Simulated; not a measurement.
# NaC5O5, ωPBEh: a self-consistent calculation at fixed positions

Program: an electronic-structure code (development build), plane waves with its own PAW datasets. The system is an isolated atom, molecule or cluster in a periodic box.

## Input

Lengths are in Å, energies in eV and positions fractional. Keys for the starting density, mixing and convergence are left out.

```yaml
crystal:
  lattice:
    - [14.400922, 0.0, 0.0]
    - [0.0, 14.400922, 0.0]
    - [0.0, 0.0, 14.400922]
  atoms:
    - { symbol: Na, position: [0.5, 0.5, 0.5], spin: 1.0 }
    - { symbol: C, position: [0.674308097, 0.5, 0.5] }
    - { symbol: O, position: [0.754164096, 0.5, 0.5] }
    - { symbol: C, position: [0.412845951, 0.65095524, 0.5] }
    - { symbol: O, position: [0.372917952, 0.720112563, 0.5] }
    - { symbol: C, position: [0.412845951, 0.34904476, 0.5] }
    - { symbol: O, position: [0.372917952, 0.279887437, 0.5] }
    - { symbol: C, position: [0.5, 0.5, 0.674308097] }
    - { symbol: O, position: [0.5, 0.5, 0.754164096] }
    - { symbol: C, position: [0.5, 0.5, 0.325691903] }
    - { symbol: O, position: [0.5, 0.5, 0.245835904] }
kpoints:
  mp_grid: { grid: [1, 1, 1], shift: [0, 0, 0] }
magnetization:
  spin_polarized: true
scf:
  occupations: { method: fermi_dirac }
hamiltonian:
  pseudopotentials: { kind: paw }
  xc: wpbeh
basis:
  ecutwfc: 420
```

## Result

- Free energy: -5570.6424 eV per cell, -506.4220 eV per atom (its zero depends on the PAW datasets)
- Valence electrons: 59
- k-points at the start of the run: 1
- Spin: collinear
- Total spin moment of the cell: about 1.0 μB

Electrons near each atom are the smooth valence density's integral over a sphere (radii in Å: Na 1.40, C 1.06, O 0.95). The spheres may overlap, only waves up to 11 Å⁻¹ are summed, and the values aren't ionic charges. The spin moments are the program's own, from other spheres that don't overlap.

| Atom | Electrons | Spin moment, μB |
|---|---|---|
| Na 1 | 8.33 | 0.00 |
| C 2 | 4.67 | 0.02 |
| O 3 | 5.98 | 0.02 |
| C 4 | 4.67 | 0.02 |
| O 5 | 5.98 | 0.02 |
| C 6 | 4.67 | 0.02 |
| O 7 | 5.98 | 0.02 |
| C 8 | 4.67 | 0.02 |
| O 9 | 5.98 | 0.03 |
| C 10 | 4.67 | 0.02 |
| O 11 | 5.98 | 0.03 |

Long-wave Fourier components of the smooth valence density, as its integral over the cell times exp(-iG·r), in electrons:

| h k l | d, Å | Re | Im |
|---|---|---|---|
| 0 0 1 | 14.401 | -41.4 | 0.00 |
| 0 1 0 | 14.401 | -44.9 | 0.00 |
| 1 0 0 | 14.401 | -44.9 | -3.19 |
| 0 1 1 | 10.183 | 27.8 | 0.00 |
| 0 1 -1 | 10.183 | 27.8 | 0.00 |
| 1 0 1 | 10.183 | 27.8 | 3.13 |
| 1 0 -1 | 10.183 | 27.8 | 3.13 |
| 1 1 0 | 10.183 | 34.7 | -5.39 |
| 1 -1 0 | 10.183 | 34.7 | -5.39 |
| 1 1 1 | 8.314 | -18.1 | 5.29 |
| 1 1 -1 | 8.314 | -18.1 | 5.29 |
| 1 -1 1 | 8.314 | -18.1 | 5.29 |
| 1 -1 -1 | 8.314 | -18.1 | 5.29 |
| 0 0 2 | 7.200 | 20.6 | 0.00 |

This state isn't known to be the ground state.
